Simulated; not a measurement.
# La2Zr2Si2, LDA: a self-consistent calculation at fixed positions

Program: an electronic-structure code (development build), plane waves with its own PAW datasets. The cell is a known structure type with other elements put in, at an estimated volume. It was generated, and needn't be a real material.

## Input

Lengths are in Å, energies in eV and positions fractional. Keys for the starting density, mixing and convergence are left out.

```yaml
crystal:
  lattice:
    - [4.424964, 0.0, 0.0]
    - [-2.212482, 3.832133, 0.0]
    - [0.0, 0.0, 8.459826]
  atoms:
    - { symbol: La, position: [0.0, 0.0, 0.0] }
    - { symbol: La, position: [0.0, 0.0, 0.5] }
    - { symbol: Zr, position: [0.3333, 0.6667, 0.25] }
    - { symbol: Zr, position: [0.6666, 0.3333, 0.75] }
    - { symbol: Si, position: [0.3333, 0.6667, 0.75] }
    - { symbol: Si, position: [0.6666, 0.3333, 0.25] }
kpoints:
  mp_grid: { grid: [5, 5, 2], shift: [0.0, 0.0, 0.5] }
magnetization:
  spin_polarized: false
scf:
  occupations: { method: fermi_dirac, width: 0.0361 }
  lower_state_search: "off"
hamiltonian:
  pseudopotentials: { kind: paw }
  xc: lda
basis:
  ecutwfc: 420
```

## Result

- Free energy: -21525.6048 eV per cell, -3587.6008 eV per atom (its zero depends on the PAW datasets)
- Energy extrapolated to zero smearing: -21525.5841 eV per cell
- Valence electrons: 54
- k-points at the start of the run: 9
- Spin: not polarised

Electrons near each atom are the smooth valence density's integral over a sphere (radii in Å: La 1.40, Zr 1.40, Si 1.40). The spheres may overlap, only waves up to 11 Å⁻¹ are summed, and the values aren't ionic charges.

| Atom | Electrons |
|---|---|
| La 1 | 8.31 |
| La 2 | 8.31 |
| Zr 3 | 10.30 |
| Zr 4 | 10.30 |
| Si 5 | 3.56 |
| Si 6 | 3.56 |

Long-wave Fourier components of the smooth valence density, as its integral over the cell times exp(-iG·r), in electrons:

| h k l | d, Å | Re | Im |
|---|---|---|---|
| 0 0 2 | 4.230 | -8.08 | 0.00 |
| 0 1 0 | 3.832 | 1.93 | 0.00 |
| 1 0 0 | 3.832 | 1.92 | 0.00 |
| 1 -1 0 | 3.832 | 1.92 | 0.00 |
| 0 1 1 | 3.491 | 9.23 | 0.00 |
| 0 1 -1 | 3.491 | -9.23 | 0.00 |
| 1 0 1 | 3.491 | -9.23 | 0.00 |
| 1 0 -1 | 3.491 | 9.23 | 0.00 |
| 1 -1 1 | 3.491 | 9.23 | 0.00 |
| 1 -1 -1 | 3.491 | -9.23 | 0.00 |
| 0 1 2 | 2.840 | 13.7 | 0.00 |
| 0 1 -2 | 2.840 | 13.7 | 0.00 |
| 1 0 2 | 2.840 | 13.7 | 0.00 |
| 1 0 -2 | 2.840 | 13.7 | 0.00 |

This state isn't known to be the ground state.
